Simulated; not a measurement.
# Li5O5Sb, r2SCAN: a self-consistent calculation at fixed positions

Program: an electronic-structure code (development build), plane waves with its own PAW datasets. The cell is strained, with displaced atoms. It was generated, and needn't be a real material.

## Input

Lengths are in Å, energies in eV and positions fractional. Keys for the starting density, mixing and convergence are left out.

```yaml
crystal:
  lattice:
    - [-0.004567, 3.926954, 0.004127]
    - [4.779573, -1.969051, -0.001233]
    - [1.855653, -0.007838, -5.395525]
  atoms:
    - { symbol: Li, position: [0.314531, 0.552263, 0.844498] }
    - { symbol: Li, position: [0.682952, 0.407692, 0.135188] }
    - { symbol: O, position: [0.135189, 0.328188, 0.146282] }
    - { symbol: O, position: [0.892712, 0.727915, 0.81556] }
    - { symbol: Sb, position: [0.062971, 0.050657, 0.914729] }
    - { symbol: O, position: [0.210996, 0.353486, 0.671162] }
    - { symbol: O, position: [0.877746, 0.648467, 0.32119] }
    - { symbol: Li, position: [0.021936, 0.976481, 0.487014] }
    - { symbol: Li, position: [0.275979, 0.615898, 0.314456] }
    - { symbol: Li, position: [0.716681, 0.437423, 0.655872] }
    - { symbol: O, position: [0.446681, 0.959135, 0.963944] }
kpoints:
  mp_grid: { grid: [5, 4, 4], shift: [0.5, 0.5, 0.0] }
magnetization:
  spin_polarized: false
scf:
  occupations: { method: fermi_dirac, width: 0.0208 }
  lower_state_search: "off"
hamiltonian:
  pseudopotentials: { kind: paw }
  xc: r2scan
basis:
  ecutwfc: 500
```

## Result

- Free energy: -10370.6372 eV per cell, -942.7852 eV per atom (its zero depends on the PAW datasets)
- Energy extrapolated to zero smearing: -10370.6372 eV per cell
- Valence electrons: 60
- k-points at the start of the run: 40
- Spin: not polarised

Electrons near each atom are the smooth valence density's integral over a sphere (radii in Å: Li 1.40, O 0.95, Sb 1.40). The spheres may overlap, only waves up to 11 Å⁻¹ are summed, and the values aren't ionic charges.

| Atom | Electrons |
|---|---|
| Li 1 | 5.54 |
| Li 2 | 3.99 |
| O 3 | 5.74 |
| O 4 | 5.92 |
| Sb 5 | 15.15 |
| O 6 | 6.11 |
| O 7 | 5.74 |
| Li 8 | 3.39 |
| Li 9 | 4.51 |
| Li 10 | 4.17 |
| O 11 | 5.92 |

Long-wave Fourier components of the smooth valence density, as its integral over the cell times exp(-iG·r), in electrons:

| h k l | d, Å | Re | Im |
|---|---|---|---|
| 0 0 1 | 5.396 | 14.7 | 7.56 |
| 0 1 0 | 4.518 | 0.16 | -0.89 |
| 0 1 1 | 4.201 | 13.3 | 4.02 |
| 1 -1 0 | 3.603 | 13.5 | -2.74 |
| 1 0 0 | 3.599 | 16.3 | -7.79 |
| 1 -1 -1 | 3.197 | 1.91 | -6.19 |
| 1 0 1 | 3.188 | 4.77 | -2.89 |
| 0 1 -1 | 3.015 | 9.32 | -8.34 |
| 1 0 -1 | 2.832 | -1.56 | -5.97 |
| 1 -1 1 | 2.830 | 1.91 | 8.01 |
| 0 1 2 | 2.742 | 1.73 | 8.19 |
| 0 0 2 | 2.698 | -2.58 | 7.54 |
| 1 -2 -1 | 2.433 | -2.02 | -0.34 |
| 1 1 1 | 2.426 | -0.28 | -4.26 |

This state isn't known to be the ground state.
